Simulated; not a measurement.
# Pd2F4, r2SCAN: a self-consistent calculation at fixed positions

Program: an electronic-structure code (development build), plane waves with its own PAW datasets. The cell is a known structure type with other elements put in, at an estimated volume. It was generated, and needn't be a real material.

## Input

Lengths are in Å, energies in eV and positions fractional. Keys for the starting density, mixing and convergence are left out.

```yaml
crystal:
  lattice:
    - [5.17420131, 0.0, 0.0]
    - [0.0, 5.17420131, 0.0]
    - [0.0, 0.0, 3.40126991]
  atoms:
    - { symbol: Pd, position: [0.0, 0.0, 0.0], spin: 2.0 }
    - { symbol: Pd, position: [0.5, 0.5, 0.5], spin: 2.0 }
    - { symbol: F, position: [0.304, 0.304, 0.0] }
    - { symbol: F, position: [0.696, 0.696, 0.0] }
    - { symbol: F, position: [0.804, 0.196, 0.5] }
    - { symbol: F, position: [0.196, 0.804, 0.5] }
kpoints:
  mp_grid: { grid: [4, 4, 5], shift: [0.0, 0.0, 0.0] }
magnetization:
  spin_polarized: true
scf:
  occupations: { method: fermi_dirac }
hamiltonian:
  pseudopotentials: { kind: paw }
  xc: r2scan
basis:
  ecutwfc: 500
```

## Result

- Free energy: -17207.2329 eV per cell, -2867.8721 eV per atom (its zero depends on the PAW datasets)
- Energy extrapolated to zero smearing: -17207.2328 eV per cell
- Valence electrons: 64
- k-points at the start of the run: 42 (the crystal's symmetry wasn't imposed)
- Spin: collinear
- Total spin moment of the cell: about 0.0 μB

Electrons near each atom are the smooth valence density's integral over a sphere (radii in Å: Pd 1.40, F 0.96). The spheres may overlap, only waves up to 11 Å⁻¹ are summed, and the values aren't ionic charges. The spin moments are the program's own, from other spheres that don't overlap.

| Atom | Electrons | Spin moment, μB |
|---|---|---|
| Pd 1 | 16.75 | -1.38 |
| Pd 2 | 16.75 | 1.38 |
| F 3 | 6.68 | 0.07 |
| F 4 | 6.68 | 0.07 |
| F 5 | 6.68 | -0.07 |
| F 6 | 6.68 | -0.07 |

Long-wave Fourier components of the smooth valence density, as its integral over the cell times exp(-iG·r), in electrons:

| h k l | d, Å | Re | Im |
|---|---|---|---|
| 1 1 0 | 3.659 | 28.6 | 0.00 |
| 1 -1 0 | 3.659 | 28.6 | 0.00 |
| 0 1 1 | 2.842 | 15.0 | 0.00 |
| 0 1 -1 | 2.842 | 15.0 | 0.00 |
| 1 0 1 | 2.842 | 15.0 | 0.00 |
| 1 0 -1 | 2.842 | 15.0 | 0.00 |
| 0 2 0 | 2.587 | 4.79 | 0.00 |
| 2 0 0 | 2.587 | 4.80 | 0.00 |
| 1 1 1 | 2.491 | -17.3 | 0.00 |
| 1 1 -1 | 2.491 | -17.3 | 0.00 |
| 1 -1 1 | 2.491 | 17.3 | 0.00 |
| 1 -1 -1 | 2.491 | 17.3 | 0.00 |
| 1 2 0 | 2.314 | 10.9 | 0.00 |
| 1 -2 0 | 2.314 | -10.9 | 0.00 |

This state isn't known to be the ground state.
